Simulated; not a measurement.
# La2Te6Yb2, PBE: a self-consistent calculation at fixed positions

Program: an electronic-structure code (development build), plane waves with its own PAW datasets. The cell is a known structure type with other elements put in, then strained and with its atoms displaced. It was generated, and needn't be a real material.

## Input

Lengths are in Å, energies in eV and positions fractional. Keys for the starting density, mixing and convergence are left out.

```yaml
crystal:
  lattice:
    - [4.326471, -0.000675, 9.0e-06]
    - [2.164323, -6.971795, -0.001294]
    - [-2.2e-05, -0.00197, -10.578882]
  atoms:
    - { symbol: La, position: [0.821512, 0.404412, 0.77584] }
    - { symbol: La, position: [0.255564, 0.474852, 0.270951] }
    - { symbol: Te, position: [0.098524, 0.85157, 0.751572] }
    - { symbol: Te, position: [0.836541, 0.173772, 0.250071] }
    - { symbol: Yb, position: [0.020087, 0.98681, 0.011209] }
    - { symbol: Yb, position: [0.968858, 0.014146, 0.508587] }
    - { symbol: Te, position: [0.342646, 0.304224, 0.952393] }
    - { symbol: Te, position: [0.565794, 0.749423, 0.453699] }
    - { symbol: Te, position: [0.552995, 0.735476, 0.08249] }
    - { symbol: Te, position: [0.42555, 0.281654, 0.562314] }
kpoints:
  mp_grid: { grid: [4, 3, 2], shift: [0.5, 0.5, 0.0] }
magnetization:
  spin_polarized: false
scf:
  occupations: { method: fermi_dirac }
  lower_state_search: "off"
hamiltonian:
  pseudopotentials: { kind: paw }
  xc: pbe
basis:
  ecutwfc: 420
```

## Result

- Free energy: -81980.7897 eV per cell, -8198.0790 eV per atom (its zero depends on the PAW datasets)
- Energy extrapolated to zero smearing: -81980.6122 eV per cell
- Valence electrons: 166
- k-points at the start of the run: 12
- Spin: not polarised

Electrons near each atom are the smooth valence density's integral over a sphere (radii in Å: La 1.40, Te 1.40, Yb 1.40). The spheres may overlap, only waves up to 11 Å⁻¹ are summed, and the values aren't ionic charges.

| Atom | Electrons |
|---|---|
| La 1 | 8.21 |
| La 2 | 8.20 |
| Te 3 | 14.17 |
| Te 4 | 14.35 |
| Yb 5 | 22.19 |
| Yb 6 | 22.25 |
| Te 7 | 14.30 |
| Te 8 | 14.18 |
| Te 9 | 14.26 |
| Te 10 | 14.31 |

Long-wave Fourier components of the smooth valence density, as its integral over the cell times exp(-iG·r), in electrons:

| h k l | d, Å | Re | Im |
|---|---|---|---|
| 0 0 1 | 10.579 | -0.47 | -2.05 |
| 0 1 0 | 6.971 | 34.1 | -6.58 |
| 0 1 1 | 5.822 | -3.01 | 3.10 |
| 0 1 -1 | 5.820 | -2.76 | 0.89 |
| 0 0 2 | 5.289 | 38.3 | -6.51 |
| 0 1 2 | 4.215 | 33.6 | -3.85 |
| 0 1 -2 | 4.213 | 27.5 | 11.2 |
| 1 1 0 | 4.133 | 43.6 | 2.63 |
| 1 0 0 | 4.132 | 16.7 | -2.68 |
| 1 1 1 | 3.849 | -10.2 | -5.46 |
| 1 1 -1 | 3.849 | 7.38 | -5.61 |
| 1 0 -1 | 3.849 | -8.59 | -18.3 |
| 1 0 1 | 3.849 | 18.1 | -1.69 |
| 0 0 3 | 3.526 | -5.12 | -1.17 |

This state isn't known to be the ground state.
